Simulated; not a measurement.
# NiNGd, a composed functional: a self-consistent calculation at fixed positions

Program: an electronic-structure code (development build), plane waves with its own PAW datasets. The cell is a known structure type with other elements put in, then strained and with its atoms displaced. It was generated, and needn't be a real material.

## Input

Lengths are in Å, energies in eV and positions fractional. Keys for the starting density, mixing and convergence are left out.

```yaml
crystal:
  lattice:
    - [2.171284, 3.779246, 0.014629]
    - [-2.219481, 3.807072, -0.010057]
    - [0.023254, 0.002487, 4.130009]
  atoms:
    - { symbol: Ni, position: [0.691049, 0.660874, 0.99816], spin: 2.0 }
    - { symbol: "N", position: [0.66854, 0.626269, 0.489896] }
    - { symbol: Gd, position: [0.953518, 0.058533, 0.509916], spin: -7.0 }
kpoints:
  mp_grid: { grid: [3, 3, 3], shift: [0, 0, 0] }
magnetization:
  spin_polarized: true
scf:
  occupations: { method: fermi_dirac }
hamiltonian:
  pseudopotentials: { kind: paw }
  xc:
    exchange: pbe
    correlation: pbe
    exx: { coeff: 0.219, omega: 0.154 }
basis:
  ecutwfc: 420
```

## Result

The hybrid ran on the mesh above. Its free energy and density were then corrected to a 5×5×4 mesh, by adding the change that a PBE run showed between the two meshes.

- Free energy: -15557.3201 eV per cell, -5185.7734 eV per atom (its zero depends on the PAW datasets)
- Valence electrons: 41
- k-points at the start of the run: 14
- Spin: collinear
- Total spin moment of the cell: about -6.6 μB

Electrons near each atom are the smooth valence density's integral over a sphere (radii in Å: Ni 1.38, N 1.02, Gd 1.40). The spheres may overlap, only waves up to 11 Å⁻¹ are summed, and the values aren't ionic charges. The spin moments are the program's own, from other spheres that don't overlap.

| Atom | Electrons | Spin moment, μB |
|---|---|---|
| Ni 1 | 17.43 | 0.75 |
| N 2 | 4.78 | -0.01 |
| Gd 3 | 15.64 | -6.86 |

Long-wave Fourier components of the smooth valence density, as its integral over the cell times exp(-iG·r), in electrons:

| h k l | d, Å | Re | Im |
|---|---|---|---|
| 0 0 1 | 4.130 | -1.74 | 0.71 |
| 0 1 0 | 3.821 | 0.61 | 11.2 |
| 1 1 0 | 3.793 | 2.20 | -16.8 |
| 1 0 0 | 3.779 | 4.38 | 21.0 |
| 0 1 -1 | 2.817 | -14.0 | 11.7 |
| 1 0 1 | 2.802 | -12.7 | 7.23 |
| 1 1 1 | 2.795 | -16.7 | -6.06 |
| 0 1 1 | 2.792 | -13.5 | 12.9 |
| 1 1 -1 | 2.792 | -16.7 | -7.21 |
| 1 0 -1 | 2.774 | -12.3 | 5.95 |
| 1 2 0 | 2.203 | 20.0 | -2.97 |
| 1 -1 0 | 2.195 | 19.2 | 1.80 |
| 2 1 0 | 2.179 | 20.4 | -0.87 |
| 0 0 2 | 2.065 | 20.0 | -0.32 |

This state isn't known to be the ground state.
